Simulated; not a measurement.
# NiN2C2S3, r2SCAN: a self-consistent calculation at fixed positions

Program: an electronic-structure code (development build), plane waves with its own PAW datasets. The cell is a crystal's, with a point defect. It was generated, and needn't be a real material.

## Input

Lengths are in Å, energies in eV and positions fractional. Keys for the starting density, mixing and convergence are left out.

```yaml
crystal:
  lattice:
    - [-0.035473, 3.785814, -0.006781]
    - [5.769618, -1.944402, 0.099378]
    - [1.922536, -0.007162, -5.985894]
  atoms:
    - { symbol: Ni, position: [0.988631, 0.992782, 0.994644] }
    - { symbol: "N", position: [0.857447, 0.738833, 0.823356] }
    - { symbol: "N", position: [0.126747, 0.274188, 0.160679] }
    - { symbol: C, position: [0.769874, 0.536881, 0.785461] }
    - { symbol: C, position: [0.255087, 0.474117, 0.208437] }
    - { symbol: S, position: [0.631395, 0.255548, 0.732015] }
    - { symbol: S, position: [0.402058, 0.76023, 0.244949] }
    - { symbol: S, position: [0.739969, 0.995734, 0.480874] }
kpoints:
  mp_grid: { grid: [5, 3, 3], shift: [0.5, 0.0, 0.0] }
magnetization:
  spin_polarized: false
scf:
  occupations: { method: cold, width: 0.1348 }
  lower_state_search: "off"
hamiltonian:
  pseudopotentials: { kind: paw }
  xc: r2scan
basis:
  ecutwfc: 500
```

## Result

- Free energy: -9828.6388 eV per cell, -1228.5798 eV per atom (its zero depends on the PAW datasets)
- Energy extrapolated to zero smearing: -9828.6391 eV per cell
- Valence electrons: 54
- k-points at the start of the run: 23
- Spin: not polarised

Electrons near each atom are the smooth valence density's integral over a sphere (radii in Å: Ni 1.38, N 1.02, C 1.06, S 1.32). The spheres may overlap, only waves up to 11 Å⁻¹ are summed, and the values aren't ionic charges.

| Atom | Electrons |
|---|---|
| Ni 1 | 17.29 |
| N 2 | 5.11 |
| N 3 | 5.04 |
| C 4 | 4.40 |
| C 5 | 4.37 |
| S 6 | 5.43 |
| S 7 | 5.51 |
| S 8 | 5.01 |

Long-wave Fourier components of the smooth valence density, as its integral over the cell times exp(-iG·r), in electrons:

| h k l | d, Å | Re | Im |
|---|---|---|---|
| 0 0 1 | 6.017 | 17.4 | 0.23 |
| 0 1 0 | 5.505 | 13.7 | 1.10 |
| 0 1 1 | 4.816 | 9.55 | 0.79 |
| 1 -1 0 | 3.600 | 15.9 | 4.18 |
| 0 1 -1 | 3.578 | 10.5 | 0.78 |
| 1 0 0 | 3.559 | 14.7 | 4.95 |
| 1 -1 -1 | 3.223 | 3.21 | -2.11 |
| 1 0 1 | 3.202 | 4.11 | -1.01 |
| 0 1 2 | 3.036 | 13.8 | 1.93 |
| 0 0 2 | 3.009 | 3.86 | 0.33 |
| 1 -1 1 | 2.972 | 28.2 | -0.64 |
| 1 0 -1 | 2.942 | 27.0 | -2.84 |
| 0 2 1 | 2.833 | 11.7 | 1.10 |
| 0 2 0 | 2.752 | 8.39 | 2.01 |

This state isn't known to be the ground state.
